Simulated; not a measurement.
# Mg2Cu4O6, a composed functional: a self-consistent calculation at fixed positions

Program: an electronic-structure code (development build), plane waves with its own PAW datasets. The cell is disordered. It was generated, and needn't be a real material.

## Input

Lengths are in Å, energies in eV and positions fractional. Keys for the starting density, mixing and convergence are left out.

```yaml
crystal:
  lattice:
    - [4.409745, 0.512761, -3.200382]
    - [-0.211134, 5.980425, -0.64157]
    - [0.946247, -0.066321, 4.434425]
  atoms:
    - { symbol: Mg, position: [0.443877, 0.879761, 0.274015] }
    - { symbol: Mg, position: [0.564038, 0.231744, 0.73024] }
    - { symbol: Cu, position: [0.367563, 0.665664, 0.701031] }
    - { symbol: Cu, position: [0.955801, 0.951722, 0.462084] }
    - { symbol: Cu, position: [0.29355, 0.297379, 0.109213] }
    - { symbol: Cu, position: [0.783288, 0.541035, 0.206137] }
    - { symbol: O, position: [0.140753, 0.639384, 0.183244] }
    - { symbol: O, position: [0.080577, 0.264053, 0.408004] }
    - { symbol: O, position: [0.680261, 0.90879, 0.961146] }
    - { symbol: O, position: [0.950785, 0.801786, 0.867902] }
    - { symbol: O, position: [0.765673, 0.570521, 0.727322] }
    - { symbol: O, position: [0.059028, 0.475238, 0.690179] }
kpoints:
  mp_grid: { grid: [4, 3, 4], shift: [0.5, 0.5, 0.5] }
magnetization:
  spin_polarized: false
scf:
  occupations: { method: methfessel_paxton, width: 0.0217 }
  lower_state_search: "off"
hamiltonian:
  pseudopotentials: { kind: paw }
  xc: { exchange: b88, correlation: lyp }
basis:
  ecutwfc: 420
```

## Result

- Free energy: -33787.8914 eV per cell, -2815.6576 eV per atom (its zero depends on the PAW datasets)
- Energy extrapolated to zero smearing: -33787.8913 eV per cell
- Valence electrons: 132
- k-points at the start of the run: 24
- Spin: not polarised

Electrons near each atom are the smooth valence density's integral over a sphere (radii in Å: Mg 1.40, Cu 1.40, O 0.95). The spheres may overlap, only waves up to 11 Å⁻¹ are summed, and the values aren't ionic charges.

| Atom | Electrons |
|---|---|
| Mg 1 | 9.09 |
| Mg 2 | 9.05 |
| Cu 3 | 18.66 |
| Cu 4 | 18.47 |
| Cu 5 | 18.52 |
| Cu 6 | 18.61 |
| O 7 | 5.58 |
| O 8 | 5.52 |
| O 9 | 5.54 |
| O 10 | 5.47 |
| O 11 | 5.55 |
| O 12 | 5.53 |

Long-wave Fourier components of the smooth valence density, as its integral over the cell times exp(-iG·r), in electrons:

| h k l | d, Å | Re | Im |
|---|---|---|---|
| 0 1 0 | 5.949 | -14.8 | 13.8 |
| 1 0 0 | 4.986 | 4.35 | -4.19 |
| 0 0 1 | 4.132 | -2.31 | -7.27 |
| 1 0 -1 | 4.069 | -17.1 | 9.39 |
| 1 1 0 | 3.990 | -6.26 | 5.55 |
| 1 -1 0 | 3.673 | 14.9 | -1.09 |
| 1 1 -1 | 3.620 | -12.7 | -18.4 |
| 0 1 -1 | 3.533 | -4.98 | -6.16 |
| 0 1 1 | 3.270 | -22.8 | -9.31 |
| 1 -1 -1 | 3.146 | 12.9 | 2.61 |
| 0 2 0 | 2.975 | -0.78 | 2.93 |
| 1 0 1 | 2.700 | -11.1 | -12.8 |
| 1 2 0 | 2.654 | 25.3 | 39.3 |
| 2 0 -1 | 2.647 | -30.6 | -18.8 |

This state isn't known to be the ground state.
